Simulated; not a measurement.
# Rb2CoNaF6, r2SCAN: a self-consistent calculation at fixed positions

Program: an electronic-structure code (development build), plane waves with its own PAW datasets. The cell is a known structure type with other elements put in, at an estimated volume. It was generated, and needn't be a real material.

## Input

Lengths are in Å, energies in eV and positions fractional. Keys for the starting density, mixing and convergence are left out.

```yaml
crystal:
  lattice:
    - [0.0, 4.2296499, 4.2296499]
    - [4.2296499, 0.0, 4.2296499]
    - [4.2296499, 4.2296499, 0.0]
  atoms:
    - { symbol: Rb, position: [0.25, 0.25, 0.25] }
    - { symbol: Rb, position: [0.75, 0.75, 0.75] }
    - { symbol: Co, position: [0.0, 0.0, 0.0] }
    - { symbol: Na, position: [0.5, 0.5, 0.5] }
    - { symbol: F, position: [0.765, 0.235, 0.235] }
    - { symbol: F, position: [0.235, 0.765, 0.235] }
    - { symbol: F, position: [0.235, 0.765, 0.765] }
    - { symbol: F, position: [0.765, 0.235, 0.765] }
    - { symbol: F, position: [0.235, 0.235, 0.765] }
    - { symbol: F, position: [0.765, 0.765, 0.235] }
kpoints:
  mp_grid: { grid: [4, 4, 4], shift: [0.0, 0.0, 0.0] }
magnetization:
  spin_polarized: false
scf:
  occupations: { method: fermi_dirac }
  lower_state_search: "off"
hamiltonian:
  pseudopotentials: { kind: paw }
  xc: r2scan
basis:
  ecutwfc: 500
```

## Result

- Free energy: -18044.3667 eV per cell, -1804.4367 eV per atom (its zero depends on the PAW datasets)
- Energy extrapolated to zero smearing: -18044.3666 eV per cell
- Valence electrons: 86
- k-points at the start of the run: 8
- Spin: not polarised

Electrons near each atom are the smooth valence density's integral over a sphere (radii in Å: Rb 1.40, Co 1.39, Na 1.40, F 0.96). The spheres may overlap, only waves up to 11 Å⁻¹ are summed, and the values aren't ionic charges.

| Atom | Electrons |
|---|---|
| Rb 1 | 7.47 |
| Rb 2 | 7.47 |
| Co 3 | 16.73 |
| Na 4 | 8.47 |
| F 5 | 6.70 |
| F 6 | 6.70 |
| F 7 | 6.70 |
| F 8 | 6.70 |
| F 9 | 6.70 |
| F 10 | 6.70 |

Long-wave Fourier components of the smooth valence density, as the integral over the cell of the density times exp(-iG·r), in electrons:

| h k l | d, Å | Re | Im |
|---|---|---|---|
| 0 0 1 | 4.884 | 10.5 | 0.00 |
| 0 1 0 | 4.884 | 10.5 | 0.00 |
| 1 0 0 | 4.884 | 10.5 | 0.00 |
| 1 1 1 | 4.884 | 10.5 | 0.00 |
| 0 1 1 | 4.230 | 22.6 | 0.00 |
| 1 0 1 | 4.230 | 22.6 | 0.00 |
| 1 1 0 | 4.230 | 22.6 | 0.00 |
| 0 1 -1 | 2.991 | 16.6 | 0.00 |
| 1 0 -1 | 2.991 | 16.6 | 0.00 |
| 1 1 2 | 2.991 | 16.6 | 0.00 |
| 1 2 1 | 2.991 | 16.6 | 0.00 |
| 1 -1 0 | 2.991 | 16.6 | 0.00 |
| 2 1 1 | 2.991 | 16.6 | 0.00 |
| 0 1 2 | 2.551 | 4.17 | 0.00 |

This state isn't known to be the ground state. Spin polarisation was switched off, and a magnetic state may lie much lower.
